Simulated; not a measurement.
# TeBrS3Cu3, r2SCAN: a self-consistent calculation at fixed positions

Program: an electronic-structure code (development build), plane waves with its own PAW datasets. The cell is a known structure type with other elements put in, then strained and with its atoms displaced. It was generated, and needn't be a real material.

## Input

Lengths are in Å, energies in eV and positions fractional. Keys for the starting density, mixing and convergence are left out.

```yaml
crystal:
  lattice:
    - [3.829703, 2.171474, 3.557519]
    - [-3.748733, 2.121057, 3.502464]
    - [-0.003177, -4.339359, 3.558693]
  atoms:
    - { symbol: Te, position: [0.225239, 0.286924, 0.219313] }
    - { symbol: Br, position: [0.544541, 0.514974, 0.576396] }
    - { symbol: S, position: [0.932177, 0.44497, 0.982615] }
    - { symbol: S, position: [0.984132, 0.003104, 0.460586] }
    - { symbol: S, position: [0.466459, 0.94481, 0.97873] }
    - { symbol: Cu, position: [0.720442, 0.173999, 0.798107] }
    - { symbol: Cu, position: [0.739117, 0.715943, 0.22541] }
    - { symbol: Cu, position: [0.095894, 0.762499, 0.782978] }
kpoints:
  mp_grid: { grid: [3, 3, 3], shift: [0.5, 0.5, 0.5] }
magnetization:
  spin_polarized: false
scf:
  occupations: { method: fermi_dirac, width: 0.0432 }
  lower_state_search: "off"
hamiltonian:
  pseudopotentials: { kind: paw }
  xc: r2scan
basis:
  ecutwfc: 500
```

## Result

- Free energy: -32399.7889 eV per cell, -4049.9736 eV per atom (its zero depends on the PAW datasets)
- Energy extrapolated to zero smearing: -32399.7889 eV per cell
- Valence electrons: 98
- k-points at the start of the run: 14
- Spin: not polarised

Electrons near each atom are the smooth valence density's integral over a sphere (radii in Å: Te 1.40, Br 1.40, S 1.32, Cu 1.40). The spheres may overlap, only waves up to 11 Å⁻¹ are summed, and the values aren't ionic charges.

| Atom | Electrons |
|---|---|
| Te 1 | 14.07 |
| Br 2 | 6.21 |
| S 3 | 5.58 |
| S 4 | 5.39 |
| S 5 | 5.37 |
| Cu 6 | 18.76 |
| Cu 7 | 18.49 |
| Cu 8 | 18.47 |

Long-wave Fourier components of the smooth valence density, as its integral over the cell times exp(-iG·r), in electrons:

| h k l | d, Å | Re | Im |
|---|---|---|---|
| 1 0 0 | 5.614 | 11.1 | 14.5 |
| 0 0 1 | 5.557 | 13.9 | 5.99 |
| 0 1 0 | 5.505 | 2.01 | 6.51 |
| 1 0 1 | 4.148 | -0.11 | 9.14 |
| 0 1 1 | 4.116 | 4.06 | 10.6 |
| 1 1 0 | 4.090 | -2.08 | 13.0 |
| 1 -1 0 | 3.789 | 3.05 | -7.46 |
| 1 0 -1 | 3.777 | 3.26 | -4.08 |
| 0 1 -1 | 3.733 | -1.12 | -12.2 |
| 1 1 1 | 3.539 | -33.4 | 48.1 |
| 1 -1 -1 | 3.136 | -23.0 | 43.4 |
| 1 -1 1 | 3.125 | -2.41 | -44.6 |
| 1 1 -1 | 3.093 | 14.2 | -41.4 |
| 2 0 0 | 2.807 | -22.4 | -21.2 |

This state isn't known to be the ground state.
